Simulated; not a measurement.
# V2Ru2, PBE: a self-consistent calculation at fixed positions

Program: an electronic-structure code (development build), plane waves with its own PAW datasets. The cell is strained, with displaced atoms. It was generated, and needn't be a real material.

## Input

Lengths are in Å, energies in eV and positions fractional. Keys for the starting density, mixing and convergence are left out.

```yaml
crystal:
  lattice:
    - [5.877664, -0.077781, -0.003776]
    - [-0.038891, 2.899559, 0.007402]
    - [-0.002005, 0.007859, 3.06005]
  atoms:
    - { symbol: V, position: [0.245356, 0.497711, 0.511356] }
    - { symbol: V, position: [0.755875, 0.489661, 0.475875] }
    - { symbol: Ru, position: [0.008719, 0.011743, 0.00023] }
    - { symbol: Ru, position: [0.496947, 0.992279, 0.979019] }
kpoints:
  mp_grid: { grid: [3, 6, 6], shift: [0.5, 0.0, 0.0] }
magnetization:
  spin_polarized: false
scf:
  occupations: { method: fermi_dirac }
  lower_state_search: "off"
hamiltonian:
  pseudopotentials: { kind: paw }
  xc: pbe
basis:
  ecutwfc: 420
```

## Result

- Free energy: -17583.0190 eV per cell, -4395.7548 eV per atom (its zero depends on the PAW datasets)
- Energy extrapolated to zero smearing: -17582.9233 eV per cell
- Valence electrons: 58
- k-points at the start of the run: 56
- Spin: not polarised

Electrons near each atom are the smooth valence density's integral over a sphere (radii in Å: V 1.40, Ru 1.40). The spheres may overlap, only waves up to 11 Å⁻¹ are summed, and the values aren't ionic charges.

| Atom | Electrons |
|---|---|
| V 1 | 12.78 |
| V 2 | 12.63 |
| Ru 3 | 15.55 |
| Ru 4 | 15.46 |

Long-wave Fourier components of the smooth valence density, as its integral over the cell times exp(-iG·r), in electrons:

| h k l | d, Å | Re | Im |
|---|---|---|---|
| 1 0 0 | 5.876 | 0.73 | -1.03 |
| 0 0 1 | 3.060 | 2.77 | 0.61 |
| 2 0 0 | 2.938 | 2.47 | -0.55 |
| 0 1 0 | 2.899 | 2.41 | -0.90 |
| 1 0 -1 | 2.715 | -2.18 | 0.62 |
| 1 0 1 | 2.713 | 1.29 | -1.77 |
| 1 -1 0 | 2.628 | -0.87 | 0.46 |
| 1 1 0 | 2.573 | -0.16 | -1.62 |
| 2 0 -1 | 2.121 | 24.4 | -1.83 |
| 2 0 1 | 2.118 | 24.5 | 0.76 |
| 0 1 1 | 2.110 | 24.2 | 1.60 |
| 0 1 -1 | 2.099 | 24.3 | -0.97 |
| 2 -1 0 | 2.091 | 24.1 | -0.84 |
| 2 1 0 | 2.037 | 23.2 | -0.20 |

This state isn't known to be the ground state.
